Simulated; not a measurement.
# TlCs2F6Bi, PBE: a self-consistent calculation at fixed positions

Program: an electronic-structure code (development build), plane waves with its own PAW datasets. The cell matches entry 1525834 of the Crystallography Open Database, at 0.978 times its volume per atom.

## Input

Lengths are in Å, energies in eV and positions fractional. Keys for the starting density, mixing and convergence are left out.

```yaml
crystal:
  lattice:
    - [0.0, 4.827329, 4.827329]
    - [4.827329, 0.0, 4.827329]
    - [4.827329, 4.827329, 0.0]
  atoms:
    - { symbol: Tl, position: [0.5, 0.5, 0.5] }
    - { symbol: Cs, position: [0.25, 0.25, 0.25] }
    - { symbol: Cs, position: [0.75, 0.75, 0.75] }
    - { symbol: F, position: [0.77, 0.23, 0.23] }
    - { symbol: F, position: [0.23, 0.77, 0.23] }
    - { symbol: F, position: [0.23, 0.77, 0.77] }
    - { symbol: F, position: [0.77, 0.23, 0.77] }
    - { symbol: F, position: [0.23, 0.23, 0.77] }
    - { symbol: F, position: [0.77, 0.77, 0.23] }
    - { symbol: Bi, position: [0.0, 0.0, 0.0] }
kpoints:
  mp_grid: { grid: [3, 3, 3], shift: [0.0, 0.0, 0.0] }
magnetization:
  spin_polarized: false
scf:
  occupations: { method: cold, width: 0.0935 }
  lower_state_search: "off"
hamiltonian:
  pseudopotentials: { kind: paw }
  xc: pbe
basis:
  ecutwfc: 420
```

## Result

- Free energy: -40039.9743 eV per cell, -4003.9974 eV per atom (its zero depends on the PAW datasets)
- Energy extrapolated to zero smearing: -40039.9743 eV per cell
- Valence electrons: 88
- k-points at the start of the run: 4
- Spin: not polarised

Electrons near each atom are the smooth valence density's integral over a sphere (radii in Å: Tl 1.40, Cs 1.40, F 0.96, Bi 1.40). The spheres may overlap, only waves up to 11 Å⁻¹ are summed, and the values aren't ionic charges.

| Atom | Electrons |
|---|---|
| Tl 1 | 11.19 |
| Cs 2 | 6.68 |
| Cs 3 | 6.68 |
| F 4 | 6.69 |
| F 5 | 6.69 |
| F 6 | 6.69 |
| F 7 | 6.69 |
| F 8 | 6.69 |
| F 9 | 6.69 |
| Bi 10 | 12.75 |

Long-wave Fourier components of the smooth valence density, as its integral over the cell times exp(-iG·r), in electrons:

| h k l | d, Å | Re | Im |
|---|---|---|---|
| 0 1 0 | 5.574 | 6.33 | 0.00 |
| 1 0 0 | 5.574 | 6.33 | 0.00 |
| 1 1 1 | 5.574 | 6.33 | 0.00 |
| 0 0 1 | 5.574 | 6.33 | 0.00 |
| 0 1 1 | 4.827 | 23.1 | 0.00 |
| 1 0 1 | 4.827 | 23.1 | 0.00 |
| 1 1 0 | 4.827 | 23.1 | 0.00 |
| 1 -1 0 | 3.413 | 13.2 | 0.00 |
| 1 2 1 | 3.413 | 13.2 | 0.00 |
| 2 1 1 | 3.413 | 13.2 | 0.00 |
| 0 1 -1 | 3.413 | 13.2 | 0.00 |
| 1 0 -1 | 3.413 | 13.2 | 0.00 |
| 1 1 2 | 3.413 | 13.2 | 0.00 |
| 0 2 1 | 2.911 | -0.40 | 0.00 |

This state isn't known to be the ground state.
